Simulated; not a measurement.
# Rh5Tb, r2SCAN: a self-consistent calculation at fixed positions

Program: an electronic-structure code (development build), plane waves with its own PAW datasets. The cell is a known structure type with other elements put in, at an estimated volume. It was generated, and needn't be a real material.

## Input

Lengths are in Å, energies in eV and positions fractional. Keys for the starting density, mixing and convergence are left out.

```yaml
crystal:
  lattice:
    - [5.201974, 0.0, 0.0]
    - [-2.600987, 4.505044, 0.0]
    - [0.0, 0.0, 4.187237]
  atoms:
    - { symbol: Rh, position: [0.3333, 0.6667, 0.0] }
    - { symbol: Rh, position: [0.6666, 0.3333, 0.0] }
    - { symbol: Rh, position: [0.5, 0.0, 0.5] }
    - { symbol: Rh, position: [0.5, 0.5, 0.5] }
    - { symbol: Rh, position: [0.0, 0.5, 0.5] }
    - { symbol: Tb, position: [0.0, 0.0, 0.0] }
kpoints:
  mp_grid: { grid: [4, 4, 4], shift: [0.0, 0.0, 0.5] }
magnetization:
  spin_polarized: false
scf:
  occupations: { method: cold, width: 0.07 }
hamiltonian:
  pseudopotentials: { kind: paw }
  xc: r2scan
basis:
  ecutwfc: 500
```

## Result

- Free energy: -42029.2441 eV per cell, -7004.8740 eV per atom (its zero depends on the PAW datasets)
- Energy extrapolated to zero smearing: -42029.2476 eV per cell
- Valence electrons: 104
- k-points at the start of the run: 32 (the crystal's symmetry wasn't imposed)
- Spin: not polarised

Electrons near each atom are the smooth valence density's integral over a sphere (radii in Å: Rh 1.40, Tb 1.40). The spheres may overlap, only waves up to 11 Å⁻¹ are summed, and the values aren't ionic charges.

| Atom | Electrons |
|---|---|
| Rh 1 | 16.53 |
| Rh 2 | 16.53 |
| Rh 3 | 16.54 |
| Rh 4 | 16.54 |
| Rh 5 | 16.54 |
| Tb 6 | 16.76 |

Long-wave Fourier components of the smooth valence density, as its integral over the cell times exp(-iG·r), in electrons:

| h k l | d, Å | Re | Im |
|---|---|---|---|
| 0 1 0 | 4.505 | -12.6 | 0.00 |
| 1 0 0 | 4.505 | -12.6 | 0.00 |
| 1 -1 0 | 4.505 | -12.6 | 0.00 |
| 0 0 1 | 4.187 | 1.09 | 0.00 |
| 0 1 1 | 3.067 | 11.7 | 0.00 |
| 0 1 -1 | 3.067 | 11.7 | 0.00 |
| 1 0 1 | 3.067 | 11.7 | 0.00 |
| 1 0 -1 | 3.067 | 11.7 | 0.00 |
| 1 -1 1 | 3.067 | 11.7 | 0.00 |
| 1 -1 -1 | 3.067 | 11.7 | 0.00 |
| 1 1 0 | 2.601 | 19.4 | 0.01 |
| 1 -2 0 | 2.601 | 19.4 | 0.01 |
| 2 -1 0 | 2.601 | 19.4 | 0.01 |
| 0 2 0 | 2.252 | 24.6 | 0.00 |

This state isn't known to be the ground state.
